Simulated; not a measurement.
# Tb2H4Cu4, PBE: a self-consistent calculation at fixed positions

Program: an electronic-structure code (development build), plane waves with its own PAW datasets. The cell is a known structure type with other elements put in, at an estimated volume. It was generated, and needn't be a real material.

## Input

Lengths are in Å, energies in eV and positions fractional. Keys for the starting density, mixing and convergence are left out.

```yaml
crystal:
  lattice:
    - [3.82011107, 3.82011107, 0.0]
    - [5.73016661, 1.91005554, -4.5621397]
    - [1.91005554, 5.73016661, -4.5621397]
  atoms:
    - { symbol: Tb, position: [0.0, 0.0, 0.0], spin: 6.0 }
    - { symbol: Tb, position: [0.5, 0.5, 0.5], spin: 6.0 }
    - { symbol: H, position: [0.27, 0.115, 0.115] }
    - { symbol: H, position: [0.77, 0.615, 0.615] }
    - { symbol: H, position: [0.23, 0.385, 0.385] }
    - { symbol: H, position: [0.73, 0.885, 0.885] }
    - { symbol: Cu, position: [0.25, 0.0, 0.5], spin: 1.0 }
    - { symbol: Cu, position: [0.75, 0.5, 0.0], spin: 1.0 }
    - { symbol: Cu, position: [0.25, 0.5, 0.0], spin: 1.0 }
    - { symbol: Cu, position: [0.75, 0.0, 0.5], spin: 1.0 }
kpoints:
  mp_grid: { grid: [5, 4, 4], shift: [0.5, 0.0, 0.0] }
magnetization:
  spin_polarized: true
scf:
  occupations: { method: cold, width: 0.0244 }
hamiltonian:
  pseudopotentials: { kind: paw }
  xc: pbe
basis:
  ecutwfc: 420
```

## Result

- Free energy: -46448.7548 eV per cell, -4644.8755 eV per atom (its zero depends on the PAW datasets)
- Energy extrapolated to zero smearing: -46448.7544 eV per cell
- Valence electrons: 118
- k-points at the start of the run: 42 (the crystal's symmetry wasn't imposed)
- Spin: collinear
- Total spin moment of the cell: about 11.9 μB

Electrons near each atom are the smooth valence density's integral over a sphere (radii in Å: Tb 1.40, H 0.66, Cu 1.40). The spheres may overlap, only waves up to 11 Å⁻¹ are summed, and the values aren't ionic charges. The spin moments are the program's own, from other spheres that don't overlap.

| Atom | Electrons | Spin moment, μB |
|---|---|---|
| Tb 1 | 16.78 | 5.78 |
| Tb 2 | 16.78 | 5.78 |
| H 3 | 0.51 | -0.01 |
| H 4 | 0.51 | -0.01 |
| H 5 | 0.51 | -0.01 |
| H 6 | 0.51 | -0.01 |
| Cu 7 | 18.47 | 0.01 |
| Cu 8 | 18.47 | 0.01 |
| Cu 9 | 18.47 | 0.01 |
| Cu 10 | 18.47 | 0.01 |

Long-wave Fourier components of the smooth valence density, as its integral over the cell times exp(-iG·r), in electrons:

| h k l | d, Å | Re | Im |
|---|---|---|---|
| 0 1 1 | 4.562 | -37.1 | 0.00 |
| 1 1 2 | 3.524 | 23.6 | 0.00 |
| 1 2 1 | 3.524 | 23.6 | 0.00 |
| 1 0 1 | 3.524 | 23.6 | 0.00 |
| 1 1 0 | 3.524 | 23.6 | 0.00 |
| 0 1 -1 | 2.701 | -31.7 | 0.00 |
| 2 2 2 | 2.701 | -31.7 | 0.00 |
| 1 2 3 | 2.379 | 19.9 | 0.00 |
| 1 3 2 | 2.379 | 19.9 | 0.00 |
| 1 0 -1 | 2.379 | 19.8 | 0.00 |
| 1 -1 0 | 2.379 | 19.8 | 0.00 |
| 2 3 3 | 2.324 | 69.2 | 0.00 |
| 0 0 2 | 2.324 | 69.2 | 0.00 |
| 0 2 0 | 2.324 | 69.2 | 0.00 |

This state isn't known to be the ground state. An open f shell has many self-consistent states, and a run often ends in a higher one.
